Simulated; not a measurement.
# Bi4Fe4O12, PBE +U: a self-consistent calculation at fixed positions

Program: an electronic-structure code (development build), plane waves with its own PAW datasets. The cell matches entry 1001090 of the Crystallography Open Database, at 1.005 times its volume per atom.

## Input

Lengths are in Å, energies in eV and positions fractional. Keys for the starting density, mixing and convergence are left out.

```yaml
crystal:
  lattice:
    - [2.79876563, -1.61586691, 9.26109124]
    - [-2.79876563, 1.61586691, 4.63054562]
    - [2.79876563, 4.84760072, 0.0]
  atoms:
    - { symbol: Bi, position: [0.0, 0.0, 0.0] }
    - { symbol: Bi, position: [0.5, 0.0, 0.5] }
    - { symbol: Bi, position: [0.0, 0.5, 0.5] }
    - { symbol: Bi, position: [0.5, 0.5, 0.0] }
    - { symbol: Fe, position: [0.2212, 0.2212, 0.0], spin: 4.0 }
    - { symbol: Fe, position: [0.7212, 0.2212, 0.5], spin: -4.0 }
    - { symbol: Fe, position: [0.2212, 0.7212, 0.5], spin: 4.0 }
    - { symbol: Fe, position: [0.7212, 0.7212, 0.0], spin: -4.0 }
    - { symbol: O, position: [0.1698, 0.5233, 0.2275] }
    - { symbol: O, position: [0.6698, 0.5233, 0.7275] }
    - { symbol: O, position: [0.2328, 0.3973, 0.7095] }
    - { symbol: O, position: [0.7328, 0.3973, 0.2095] }
    - { symbol: O, position: [0.4603, 0.9423, 0.063] }
    - { symbol: O, position: [0.9603, 0.9423, 0.563] }
    - { symbol: O, position: [0.1698, 0.0233, 0.2725] }
    - { symbol: O, position: [0.6698, 0.0233, 0.7725] }
    - { symbol: O, position: [0.2328, 0.8973, 0.7905] }
    - { symbol: O, position: [0.7328, 0.8973, 0.2905] }
    - { symbol: O, position: [0.4603, 0.4423, 0.437] }
    - { symbol: O, position: [0.9603, 0.4423, 0.937] }
kpoints:
  mp_grid: { grid: [3, 4, 3], shift: [0.5, 0.5, 0.5] }
magnetization:
  spin_polarized: true
scf:
  occupations: { method: fermi_dirac }
hamiltonian:
  pseudopotentials: { kind: paw }
  xc: pbe
  hubbard:
    projectors: all-electron-ortho-atomic
    sites: [{ species: Fe, l: d, u_eff: 1.43 }]
basis:
  ecutwfc: 420
```

## Result

- Free energy: -74309.2635 eV per cell, -3715.4632 eV per atom (its zero depends on the PAW datasets)
- Energy extrapolated to zero smearing: -74309.2629 eV per cell
- Valence electrons: 196
- k-points at the start of the run: 18 (the crystal's symmetry wasn't imposed)
- Spin: collinear
- Total spin moment of the cell: about 0.0 μB

Electrons near each atom are the smooth valence density's integral over a sphere (radii in Å: Bi 1.40, Fe 1.40, O 0.95). The spheres may overlap, only waves up to 11 Å⁻¹ are summed, and the values aren't ionic charges. The spin moments are the program's own, from other spheres that don't overlap.

| Atom | Electrons | Spin moment, μB |
|---|---|---|
| Bi 1 | 12.61 | 0.00 |
| Bi 2 | 12.61 | 0.00 |
| Bi 3 | 12.61 | 0.00 |
| Bi 4 | 12.61 | 0.00 |
| Fe 5 | 15.90 | -3.62 |
| Fe 6 | 15.90 | -3.62 |
| Fe 7 | 15.90 | 3.62 |
| Fe 8 | 15.90 | 3.62 |
| O 9 | 5.67 | -0.06 |
| O 10 | 5.67 | -0.06 |
| O 11 | 5.67 | -0.06 |
| O 12 | 5.67 | -0.06 |
| O 13 | 5.67 | -0.06 |
| O 14 | 5.67 | -0.06 |
| O 15 | 5.67 | 0.06 |
| O 16 | 5.67 | 0.06 |
| O 17 | 5.67 | 0.06 |
| O 18 | 5.67 | 0.06 |
| O 19 | 5.67 | 0.06 |
| O 20 | 5.67 | 0.06 |

Long-wave Fourier components of the smooth valence density, as its integral over the cell times exp(-iG·r), in electrons:

| h k l | d, Å | Re | Im |
|---|---|---|---|
| 2 0 0 | 3.975 | -21.0 | -29.9 |
| 1 1 -1 | 3.975 | -21.0 | -29.9 |
| 1 1 1 | 3.975 | -21.0 | -29.9 |
| 2 2 0 | 2.823 | 53.5 | 16.6 |
| 3 1 1 | 2.823 | 53.5 | 16.6 |
| 3 1 -1 | 2.823 | 53.5 | 16.6 |
| 1 -1 1 | 2.799 | 52.7 | 0.00 |
| 1 -1 -1 | 2.799 | 52.7 | 0.00 |
| 0 0 2 | 2.799 | 52.7 | 0.00 |
| 1 2 -1 | 2.395 | 16.9 | -14.4 |
| 3 0 1 | 2.395 | -16.9 | 14.4 |
| 1 2 1 | 2.395 | -16.9 | 14.4 |
| 3 0 -1 | 2.395 | 16.9 | -14.4 |
| 2 1 2 | 2.395 | 16.9 | -14.4 |

This state isn't known to be the ground state.
